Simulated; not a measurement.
# In3Rh3La3, PBE: a self-consistent calculation at fixed positions

Program: an electronic-structure code (development build), plane waves with its own PAW datasets. The cell is a known structure type with other elements put in, at an estimated volume. It was generated, and needn't be a real material.

## Input

Lengths are in Å, energies in eV and positions fractional. Keys for the starting density, mixing and convergence are left out.

```yaml
crystal:
  lattice:
    - [7.60324, 0.0, 0.0]
    - [-3.80162, 6.584599, 0.0]
    - [0.0, 0.0, 3.950224]
  atoms:
    - { symbol: In, position: [0.245, 0.0, 0.0] }
    - { symbol: In, position: [0.755, 0.755, 0.0] }
    - { symbol: In, position: [0.0, 0.245, 0.0] }
    - { symbol: Rh, position: [0.0, 0.0, 0.5] }
    - { symbol: Rh, position: [0.3333, 0.6667, 0.0] }
    - { symbol: Rh, position: [0.6667, 0.3333, 0.0] }
    - { symbol: La, position: [0.585, 0.0, 0.5] }
    - { symbol: La, position: [0.415, 0.415, 0.5] }
    - { symbol: La, position: [0.0, 0.585, 0.5] }
kpoints:
  mp_grid: { grid: [3, 3, 5], shift: [0.0, 0.0, 0.0] }
magnetization:
  spin_polarized: false
scf:
  occupations: { method: fermi_dirac }
  lower_state_search: "off"
hamiltonian:
  pseudopotentials: { kind: paw }
  xc: pbe
basis:
  ecutwfc: 420
```

## Result

- Free energy: -54758.6479 eV per cell, -6084.2942 eV per atom (its zero depends on the PAW datasets)
- Energy extrapolated to zero smearing: -54758.5156 eV per cell
- Valence electrons: 123
- k-points at the start of the run: 12
- Spin: not polarised

Electrons near each atom are the smooth valence density's integral over a sphere (radii in Å: In 1.40, Rh 1.40, La 1.40). The spheres may overlap, only waves up to 11 Å⁻¹ are summed, and the values aren't ionic charges.

| Atom | Electrons |
|---|---|
| In 1 | 11.65 |
| In 2 | 11.65 |
| In 3 | 11.65 |
| Rh 4 | 16.40 |
| Rh 5 | 16.30 |
| Rh 6 | 16.30 |
| La 7 | 8.33 |
| La 8 | 8.33 |
| La 9 | 8.33 |

Long-wave Fourier components of the smooth valence density, as its integral over the cell times exp(-iG·r), in electrons:

| h k l | d, Å | Re | Im |
|---|---|---|---|
| 1 0 0 | 6.585 | 5.87 | 0.00 |
| 0 1 0 | 6.585 | 5.87 | 0.00 |
| 1 -1 0 | 6.585 | 5.85 | 0.00 |
| 0 0 1 | 3.950 | 23.1 | 0.00 |
| 1 1 0 | 3.802 | 22.6 | -6.85 |
| 2 -1 0 | 3.802 | 22.6 | 6.85 |
| 1 -2 0 | 3.802 | 22.6 | -6.85 |
| 0 1 1 | 3.387 | -11.3 | 0.00 |
| 0 1 -1 | 3.387 | -11.3 | 0.00 |
| 1 0 1 | 3.387 | -11.3 | 0.00 |
| 1 0 -1 | 3.387 | -11.3 | 0.00 |
| 1 -1 1 | 3.387 | -11.3 | 0.00 |
| 1 -1 -1 | 3.387 | -11.3 | 0.00 |
| 2 0 0 | 3.292 | 1.00 | 0.00 |

This state isn't known to be the ground state.
